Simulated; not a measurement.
# Yb4Os4Al4, PBE: a self-consistent calculation at fixed positions

Program: an electronic-structure code (development build), plane waves with its own PAW datasets. The cell is a known structure type with other elements put in, then strained and with its atoms displaced. It was generated, and needn't be a real material.

## Input

Lengths are in Å, energies in eV and positions fractional. Keys for the starting density, mixing and convergence are left out.

```yaml
crystal:
  lattice:
    - [6.747249, -0.010372, -0.024836]
    - [-0.006329, 4.091824, 0.014587]
    - [-0.028994, 0.027906, 7.849235]
  atoms:
    - { symbol: Yb, position: [0.060121, 0.19046, 0.645051] }
    - { symbol: Yb, position: [0.469119, 0.754273, 0.174473] }
    - { symbol: Yb, position: [0.524048, 0.296898, 0.842323] }
    - { symbol: Yb, position: [0.968539, 0.784909, 0.304408] }
    - { symbol: Os, position: [0.285583, 0.265972, 0.368747] }
    - { symbol: Os, position: [0.214933, 0.774678, 0.872153] }
    - { symbol: Os, position: [0.731933, 0.232433, 0.135311] }
    - { symbol: Os, position: [0.711743, 0.891438, 0.641909] }
    - { symbol: Al, position: [0.125021, 0.255592, 0.091372] }
    - { symbol: Al, position: [0.34673, 0.785417, 0.589345] }
    - { symbol: Al, position: [0.628947, 0.244347, 0.428272] }
    - { symbol: Al, position: [0.870647, 0.750709, 0.941997] }
kpoints:
  mp_grid: { grid: [3, 5, 3], shift: [0.5, 0.5, 0.5] }
magnetization:
  spin_polarized: false
scf:
  occupations: { method: cold, width: 0.0336 }
  lower_state_search: "off"
hamiltonian:
  pseudopotentials: { kind: paw }
  xc: pbe
basis:
  ecutwfc: 420
```

## Result

- Free energy: -102867.4886 eV per cell, -8572.2907 eV per atom (its zero depends on the PAW datasets)
- Energy extrapolated to zero smearing: -102867.4893 eV per cell
- Valence electrons: 172
- k-points at the start of the run: 23
- Spin: not polarised

Electrons near each atom are the smooth valence density's integral over a sphere (radii in Å: Yb 1.40, Os 1.40, Al 1.40). The spheres may overlap, only waves up to 11 Å⁻¹ are summed, and the values aren't ionic charges.

| Atom | Electrons |
|---|---|
| Yb 1 | 22.42 |
| Yb 2 | 22.37 |
| Yb 3 | 22.34 |
| Yb 4 | 22.26 |
| Os 5 | 15.15 |
| Os 6 | 15.09 |
| Os 7 | 15.14 |
| Os 8 | 15.07 |
| Al 9 | 2.44 |
| Al 10 | 2.59 |
| Al 11 | 2.83 |
| Al 12 | 2.43 |

Long-wave Fourier components of the smooth valence density, as its integral over the cell times exp(-iG·r), in electrons:

| h k l | d, Å | Re | Im |
|---|---|---|---|
| 0 0 1 | 7.849 | 2.03 | -4.62 |
| 1 0 0 | 6.747 | -6.08 | -4.69 |
| 1 0 -1 | 5.135 | -33.5 | 4.12 |
| 1 0 1 | 5.098 | -26.2 | 3.46 |
| 0 1 0 | 4.092 | 17.6 | -2.79 |
| 0 0 2 | 3.925 | -40.5 | -4.53 |
| 0 1 1 | 3.639 | 18.9 | 11.3 |
| 0 1 -1 | 3.618 | -40.9 | 2.27 |
| 1 -1 0 | 3.503 | 12.4 | 0.60 |
| 1 1 0 | 3.494 | 13.4 | 11.3 |
| 1 0 -2 | 3.403 | -24.0 | 1.41 |
| 1 0 2 | 3.381 | 24.6 | -5.59 |
| 2 0 0 | 3.373 | 24.0 | -11.0 |
| 1 -1 -1 | 3.211 | -29.2 | -15.9 |

This state isn't known to be the ground state.
